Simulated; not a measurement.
# TiCs2Cl6, PBE +U: a self-consistent calculation at fixed positions

Program: an electronic-structure code (development build), plane waves with its own PAW datasets. The cell is strained, with displaced atoms. It was generated, and needn't be a real material.

## Input

Lengths are in Å, energies in eV and positions fractional. Keys for the starting density, mixing and convergence are left out.

```yaml
crystal:
  lattice:
    - [0.029441, 5.254454, 5.275451]
    - [5.298691, -0.006884, 5.311776]
    - [5.277311, 5.269399, 0.014496]
  atoms:
    - { symbol: Ti, position: [0.997439, 0.009766, 0.000543] }
    - { symbol: Cs, position: [0.284933, 0.241587, 0.185964] }
    - { symbol: Cs, position: [0.738733, 0.781098, 0.745309] }
    - { symbol: Cl, position: [0.789624, 0.212695, 0.201749] }
    - { symbol: Cl, position: [0.196076, 0.779779, 0.206609] }
    - { symbol: Cl, position: [0.24553, 0.755193, 0.765485] }
    - { symbol: Cl, position: [0.747697, 0.24545, 0.788992] }
    - { symbol: Cl, position: [0.232888, 0.236515, 0.764374] }
    - { symbol: Cl, position: [0.764688, 0.75651, 0.249559] }
kpoints:
  mp_grid: { grid: [3, 3, 3], shift: [0.0, 0.0, 0.5] }
magnetization:
  spin_polarized: true
scf:
  occupations: { method: fermi_dirac }
hamiltonian:
  pseudopotentials: { kind: paw }
  xc: pbe
  hubbard:
    projectors: all-electron-ortho-atomic
    sites:
      - { species: Ti, l: d, u_eff: 6.94 }
      - { species: Cl, l: p, u_eff: 0.0 }
    v: [{ species: [Ti, Cl], l: [d, p], v: 1.06, r_cut: 2.558 }]
basis:
  ecutwfc: 420
```

## Result

- Free energy: -20329.4062 eV per cell, -2258.8229 eV per atom (its zero depends on the PAW datasets)
- Energy extrapolated to zero smearing: -20329.4062 eV per cell
- Valence electrons: 72
- k-points at the start of the run: 14
- Spin: collinear, with every site's spin moment under 0.01 μB

Electrons near each atom are the smooth valence density's integral over a sphere (radii in Å: Ti 1.40, Cs 1.40, Cl 1.28). The spheres may overlap, only waves up to 11 Å⁻¹ are summed, and the values aren't ionic charges.

| Atom | Electrons |
|---|---|
| Ti 1 | 11.05 |
| Cs 2 | 6.69 |
| Cs 3 | 6.68 |
| Cl 4 | 6.32 |
| Cl 5 | 6.32 |
| Cl 6 | 6.21 |
| Cl 7 | 6.23 |
| Cl 8 | 6.21 |
| Cl 9 | 6.20 |

Long-wave Fourier components of the smooth valence density, as the integral over the cell of the density times exp(-iG·r), in electrons:

| h k l | d, Å | Re | Im |
|---|---|---|---|
| 0 1 0 | 6.116 | 15.3 | -0.53 |
| 1 1 1 | 6.105 | 15.3 | 0.26 |
| 0 0 1 | 6.083 | 18.4 | 0.88 |
| 1 0 0 | 6.060 | 12.9 | 0.46 |
| 1 1 0 | 5.286 | 9.01 | 1.95 |
| 0 1 1 | 5.273 | 10.3 | -5.47 |
| 1 0 1 | 5.265 | 10.3 | -4.04 |
| 1 2 1 | 3.751 | 7.83 | -2.42 |
| 0 1 -1 | 3.738 | 7.97 | -2.72 |
| 1 1 2 | 3.729 | 9.18 | -1.29 |
| 1 -1 0 | 3.723 | 8.43 | 0.12 |
| 2 1 1 | 3.723 | 9.13 | -2.69 |
| 1 0 -1 | 3.715 | 7.42 | 0.67 |
| 1 2 0 | 3.197 | 6.35 | -0.64 |

This state isn't known to be the ground state.
